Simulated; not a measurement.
# Pr2O2Br2, a composed functional: a self-consistent calculation at fixed positions

Program: an electronic-structure code (development build), plane waves with its own PAW datasets. The cell is strained, with displaced atoms. It was generated, and needn't be a real material.

## Input

Lengths are in Å, energies in eV and positions fractional. Keys for the starting density, mixing and convergence are left out.

```yaml
crystal:
  lattice:
    - [3.894938, 0.025186, 0.121422]
    - [0.025186, 3.948938, 0.022226]
    - [0.222921, 0.040805, 7.311535]
  atoms:
    - { symbol: Pr, position: [0.238517, 0.259937, 0.156178] }
    - { symbol: Pr, position: [0.741326, 0.748053, 0.84146] }
    - { symbol: O, position: [0.74724, 0.249396, 0.000109] }
    - { symbol: O, position: [0.247034, 0.744773, 0.994982] }
    - { symbol: Br, position: [0.261165, 0.250406, 0.645779] }
    - { symbol: Br, position: [0.742172, 0.761405, 0.351003] }
kpoints:
  mp_grid: { grid: [5, 5, 3], shift: [0.0, 0.5, 0.0] }
magnetization:
  spin_polarized: false
scf:
  occupations: { method: fermi_dirac }
  lower_state_search: "off"
hamiltonian:
  pseudopotentials: { kind: paw }
  xc: { exchange: { rpw86: 0.37, pbe: 0.63 }, correlation: pbesol }
basis:
  ecutwfc: 420
```

## Result

- Free energy: -20692.6845 eV per cell, -3448.7807 eV per atom (its zero depends on the PAW datasets)
- Energy extrapolated to zero smearing: -20692.2414 eV per cell
- Valence electrons: 52
- k-points at the start of the run: 38
- Spin: not polarised

Electrons near each atom are the smooth valence density's integral over a sphere (radii in Å: Pr 1.40, O 0.95, Br 1.40). The spheres may overlap, only waves up to 11 Å⁻¹ are summed, and the values aren't ionic charges.

| Atom | Electrons |
|---|---|
| Pr 1 | 10.61 |
| Pr 2 | 10.63 |
| O 3 | 5.78 |
| O 4 | 5.79 |
| Br 5 | 6.18 |
| Br 6 | 6.18 |

Long-wave Fourier components of the smooth valence density, as its integral over the cell times exp(-iG·r), in electrons:

| h k l | d, Å | Re | Im |
|---|---|---|---|
| 0 0 1 | 7.301 | 16.3 | 0.20 |
| 0 1 0 | 3.949 | -0.43 | 0.00 |
| 1 0 0 | 3.889 | -0.35 | 0.01 |
| 0 0 2 | 3.650 | 2.24 | 0.18 |
| 1 0 1 | 3.524 | -4.99 | -0.81 |
| 0 1 1 | 3.489 | -6.20 | 0.04 |
| 0 1 -1 | 3.458 | 5.01 | -0.07 |
| 1 0 -1 | 3.348 | 5.42 | 0.73 |
| 1 1 0 | 2.788 | -6.41 | 0.17 |
| 1 -1 0 | 2.754 | 6.09 | 1.00 |
| 1 0 2 | 2.747 | -13.5 | -0.74 |
| 0 1 2 | 2.695 | -13.6 | 0.14 |
| 0 1 -2 | 2.666 | 13.3 | -0.60 |
| 1 1 1 | 2.651 | 5.99 | 0.11 |

This state isn't known to be the ground state.
